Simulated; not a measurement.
# CRh2B2Ce, a composed functional: a self-consistent calculation at fixed positions

Program: an electronic-structure code (development build), plane waves with its own PAW datasets. The cell is a slab in vacuum. It was generated, and needn't be a real material.

## Input

Lengths are in Å, energies in eV and positions fractional. Keys for the starting density, mixing and convergence are left out.

```yaml
crystal:
  lattice:
    - [5.616751, 0.0, 0.0]
    - [0.122915, 5.234103, 0.0]
    - [0.0, 0.0, 18.35726611]
  atoms:
    - { symbol: C, position: [0.103618, 0.748016, 0.50203314] }
    - { symbol: Rh, position: [0.61447, 0.493843, 0.49827775] }
    - { symbol: Rh, position: [0.613287, 0.990927, 0.50222791] }
    - { symbol: B, position: [0.884769, 0.739292, 0.53696809] }
    - { symbol: B, position: [0.333367, 0.740172, 0.46303191] }
    - { symbol: Ce, position: [0.106266, 0.243312, 0.50157093] }
kpoints:
  mp_grid: { grid: [3, 4, 1], shift: [0.5, 0.0, 0.0] }
magnetization:
  spin_polarized: false
scf:
  occupations: { method: fermi_dirac, width: 0.0561 }
  lower_state_search: standard
hamiltonian:
  pseudopotentials: { kind: paw }
  xc: { exchange: r2scan, correlation: pbesol }
efield:
  axis: 3
  dipole_correction: true
  amplitude: -0.06
basis:
  ecutwfc: 500
```

## Result

- Free energy: -20009.1582 eV per cell, -3334.8597 eV per atom (its zero depends on the PAW datasets)
- Energy extrapolated to zero smearing: -20009.1131 eV per cell
- Valence electrons: 56
- k-points at the start of the run: 7
- Spin: not polarised

Electrons near each atom are the smooth valence density's integral over a sphere (radii in Å: C 1.06, Rh 1.40, B 1.15, Ce 1.40). The spheres may overlap, only waves up to 11 Å⁻¹ are summed, and the values aren't ionic charges.

| Atom | Electrons |
|---|---|
| C 1 | 4.30 |
| Rh 2 | 16.33 |
| Rh 3 | 16.31 |
| B 4 | 3.42 |
| B 5 | 3.15 |
| Ce 6 | 9.24 |

Long-wave Fourier components of the smooth valence density, as its integral over the cell times exp(-iG·r), in electrons:

| h k l | d, Å | Re | Im |
|---|---|---|---|
| 0 0 1 | 18.357 | -54.8 | 0.23 |
| 0 0 2 | 9.179 | 51.5 | -0.43 |
| 0 0 3 | 6.119 | -46.7 | 0.58 |
| 1 0 0 | 5.615 | -12.4 | 11.7 |
| 1 0 1 | 5.370 | 11.5 | -10.8 |
| 1 0 -1 | 5.370 | 13.1 | -12.3 |
| 0 1 0 | 5.234 | -0.02 | 0.27 |
| 0 1 1 | 5.034 | 0.02 | 0.20 |
| 0 1 -1 | 5.034 | 0.00 | -0.52 |
| 1 0 2 | 4.790 | -10.6 | 9.90 |
| 1 0 -2 | 4.790 | -13.4 | 12.6 |
| 0 0 4 | 4.589 | 41.0 | -0.68 |
| 0 1 2 | 4.547 | -0.01 | -0.82 |
| 0 1 -2 | 4.547 | 0.03 | 0.55 |

This state isn't known to be the ground state.
